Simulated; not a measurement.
# Li2BiBe, PBE: a self-consistent calculation at fixed positions

Program: an electronic-structure code (development build), plane waves with its own PAW datasets. The cell is a known structure type with other elements put in, then strained and with its atoms displaced. It was generated, and needn't be a real material.

## Input

Lengths are in Å, energies in eV and positions fractional. Keys for the starting density, mixing and convergence are left out.

```yaml
crystal:
  lattice:
    - [0.042149, 3.122579, 3.273081]
    - [3.10979, -0.025724, 3.340954]
    - [3.093697, 3.174359, -0.00963]
  atoms:
    - { symbol: Li, position: [0.2392, 0.293745, 0.226867] }
    - { symbol: Bi, position: [0.998169, 0.012863, 0.953146] }
    - { symbol: Be, position: [0.733063, 0.771479, 0.730019] }
    - { symbol: Li, position: [0.529599, 0.473739, 0.496004] }
kpoints:
  mp_grid: { grid: [5, 5, 5], shift: [0.0, 0.5, 0.5] }
magnetization:
  spin_polarized: false
scf:
  occupations: { method: fermi_dirac, width: 0.0137 }
  lower_state_search: "off"
hamiltonian:
  pseudopotentials: { kind: paw }
  xc: pbe
basis:
  ecutwfc: 420
```

## Result

- Free energy: -12898.2778 eV per cell, -3224.5694 eV per atom (its zero depends on the PAW datasets)
- Energy extrapolated to zero smearing: -12898.2771 eV per cell
- Valence electrons: 23
- k-points at the start of the run: 63
- Spin: not polarised

Electrons near each atom are the smooth valence density's integral over a sphere (radii in Å: Li 1.40, Bi 1.40, Be 1.31). The spheres may overlap, only waves up to 11 Å⁻¹ are summed, and the values aren't ionic charges.

| Atom | Electrons |
|---|---|
| Li 1 | 2.88 |
| Bi 2 | 13.01 |
| Be 3 | 1.58 |
| Li 4 | 2.76 |

Long-wave Fourier components of the smooth valence density, as its integral over the cell times exp(-iG·r), in electrons:

| h k l | d, Å | Re | Im |
|---|---|---|---|
| 0 1 0 | 3.712 | 7.11 | -2.26 |
| 0 0 1 | 3.689 | 7.30 | 1.55 |
| 1 1 1 | 3.676 | 7.47 | 3.34 |
| 1 0 0 | 3.611 | 7.48 | -0.72 |
| 1 1 0 | 3.311 | 8.04 | -0.21 |
| 1 0 1 | 3.161 | 7.41 | 1.66 |
| 0 1 1 | 3.080 | 7.45 | 2.35 |
| 0 1 -1 | 2.314 | 8.38 | -2.52 |
| 1 2 1 | 2.276 | 8.53 | 0.50 |
| 2 1 1 | 2.259 | 8.47 | 1.01 |
| 1 0 -1 | 2.235 | 8.23 | -1.90 |
| 1 1 2 | 2.216 | 7.68 | 2.74 |
| 1 -1 0 | 2.196 | 8.03 | 0.48 |
| 1 2 0 | 1.996 | 3.51 | 0.44 |

This state isn't known to be the ground state.
